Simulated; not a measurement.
# BaCuAg2S4, PBE with spin-orbit coupling: a self-consistent calculation at fixed positions

Program: an electronic-structure code (development build), plane waves with its own PAW datasets. The cell is a known structure type with other elements put in, at an estimated volume. It was generated, and needn't be a real material.

## Input

Lengths are in Å, energies in eV and positions fractional. Keys for the starting density, mixing and convergence are left out.

```yaml
crystal:
  lattice:
    - [-3.512879, 4.000847, 3.378318]
    - [3.512879, -4.000847, 3.378318]
    - [3.512879, 4.000847, -3.378318]
  atoms:
    - { symbol: Ba, position: [0.0, 0.0, 0.0] }
    - { symbol: Cu, position: [0.5, 0.0, 0.5], spin: 1, spin_axis: [0.55711, 0.63449, -0.53577] }
    - { symbol: Ag, position: [0.2041, 0.5, 0.7041] }
    - { symbol: Ag, position: [0.7959, 0.5, 0.2959] }
    - { symbol: S, position: [0.5335, 0.3959, 0.5262] }
    - { symbol: S, position: [0.8697, 0.0073, 0.4738] }
    - { symbol: S, position: [0.4665, 0.9927, 0.8624] }
    - { symbol: S, position: [0.1303, 0.6041, 0.1376] }
kpoints:
  mp_grid: { grid: [4, 4, 4], shift: [0.0, 0.0, 0.0] }
magnetization:
  noncollinear: true
  spin_orbit: true
scf:
  occupations: { method: fermi_dirac }
hamiltonian:
  pseudopotentials: { kind: paw_fr }
  xc: pbe
basis:
  ecutwfc: 420
```

## Result

- Free energy: -31377.9498 eV per cell, -3922.2437 eV per atom (its zero depends on the PAW datasets)
- Energy extrapolated to zero smearing: -31377.8356 eV per cell
- Valence electrons: 91
- k-points at the start of the run: 64
- Spin: spinor wavefunctions, with every site's spin moment under 0.01 μB

Electrons near each atom are the smooth valence density's integral over a sphere (radii in Å: Ba 1.40, Cu 1.40, Ag 1.40, S 1.32). The spheres may overlap, only waves up to 11 Å⁻¹ are summed, and the values aren't ionic charges.

| Atom | Electrons |
|---|---|
| Ba 1 | 7.35 |
| Cu 2 | 18.51 |
| Ag 3 | 18.01 |
| Ag 4 | 18.01 |
| S 5 | 5.25 |
| S 6 | 5.25 |
| S 7 | 5.25 |
| S 8 | 5.25 |

Long-wave Fourier components of the smooth valence density, as its integral over the cell times exp(-iG·r), in electrons:

| h k l | d, Å | Re | Im |
|---|---|---|---|
| 1 -1 0 | 5.279 | -23.0 | 0.00 |
| 0 0 1 | 5.279 | -23.0 | 0.00 |
| 0 1 -1 | 5.162 | -3.98 | 0.00 |
| 1 0 0 | 5.162 | -3.98 | 0.00 |
| 0 1 0 | 4.870 | -6.88 | 0.00 |
| 1 0 -1 | 4.870 | -6.88 | 0.00 |
| 1 -1 1 | 4.001 | -11.5 | 0.00 |
| 1 -1 -1 | 3.513 | 37.5 | 0.00 |
| 1 1 -1 | 3.378 | 36.2 | 0.00 |
| 1 -2 1 | 3.091 | 39.2 | -8.42 |
| 0 1 -2 | 3.091 | 39.2 | -8.42 |
| 1 0 1 | 3.091 | 39.2 | -8.42 |
| 2 -1 0 | 3.091 | 39.2 | 8.42 |
| 1 -2 0 | 2.904 | -2.96 | 5.28 |

This state isn't known to be the ground state.
